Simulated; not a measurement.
# Ta6Cs2, LDA with spin-orbit coupling: a self-consistent calculation at fixed positions

Program: an electronic-structure code (development build), plane waves with its own PAW datasets. The cell is a known structure type with other elements put in, at an estimated volume. It was generated, and needn't be a real material.

## Input

Lengths are in Å, energies in eV and positions fractional. Keys for the starting density, mixing and convergence are left out.

```yaml
crystal:
  lattice:
    - [5.732399, 0.0, 0.0]
    - [0.0, 5.732399, 0.0]
    - [0.0, 0.0, 5.732399]
  atoms:
    - { symbol: Ta, position: [0.25, 0.0, 0.5] }
    - { symbol: Ta, position: [0.5, 0.75, 0.0] }
    - { symbol: Ta, position: [0.75, 0.0, 0.5] }
    - { symbol: Ta, position: [0.5, 0.25, 0.0] }
    - { symbol: Ta, position: [0.0, 0.5, 0.75] }
    - { symbol: Ta, position: [0.0, 0.5, 0.25] }
    - { symbol: Cs, position: [0.0, 0.0, 0.0] }
    - { symbol: Cs, position: [0.5, 0.5, 0.5] }
kpoints:
  mp_grid: { grid: [3, 3, 3], shift: [0.5, 0.5, 0.5] }
magnetization:
  noncollinear: true
  spin_orbit: true
scf:
  occupations: { method: fermi_dirac }
hamiltonian:
  pseudopotentials: { kind: paw_fr }
  xc: lda
basis:
  ecutwfc: 420
```

## Result

- Free energy: -69229.0570 eV per cell, -8653.6321 eV per atom (its zero depends on the PAW datasets)
- Energy extrapolated to zero smearing: -69228.9078 eV per cell
- Valence electrons: 96
- k-points at the start of the run: 4
- Spin: spinor wavefunctions, with every site's spin moment under 0.01 μB

Electrons near each atom are the smooth valence density's integral over a sphere (radii in Å: Ta 1.40, Cs 1.40). The spheres may overlap, only waves up to 11 Å⁻¹ are summed, and the values aren't ionic charges.

| Atom | Electrons |
|---|---|
| Ta 1 | 11.00 |
| Ta 2 | 11.00 |
| Ta 3 | 11.00 |
| Ta 4 | 11.00 |
| Ta 5 | 11.00 |
| Ta 6 | 11.00 |
| Cs 7 | 6.84 |
| Cs 8 | 6.84 |

Long-wave Fourier components of the smooth valence density, as its integral over the cell times exp(-iG·r), in electrons:

| h k l | d, Å | Re | Im |
|---|---|---|---|
| 0 1 1 | 4.053 | -8.02 | 0.00 |
| 0 1 -1 | 4.053 | -8.02 | 0.00 |
| 1 0 1 | 4.053 | -8.02 | 0.00 |
| 1 0 -1 | 4.053 | -8.02 | 0.00 |
| 1 1 0 | 4.053 | -8.02 | 0.00 |
| 1 -1 0 | 4.053 | -8.02 | 0.00 |
| 0 0 2 | 2.866 | 17.7 | 0.00 |
| 0 2 0 | 2.866 | 17.7 | 0.00 |
| 2 0 0 | 2.866 | 17.7 | 0.00 |
| 0 1 2 | 2.564 | 20.9 | 0.00 |
| 0 1 -2 | 2.564 | 20.9 | 0.00 |
| 0 2 1 | 2.564 | -20.9 | 0.00 |
| 0 2 -1 | 2.564 | -20.9 | 0.00 |
| 1 0 2 | 2.564 | -20.9 | 0.00 |

This state isn't known to be the ground state.
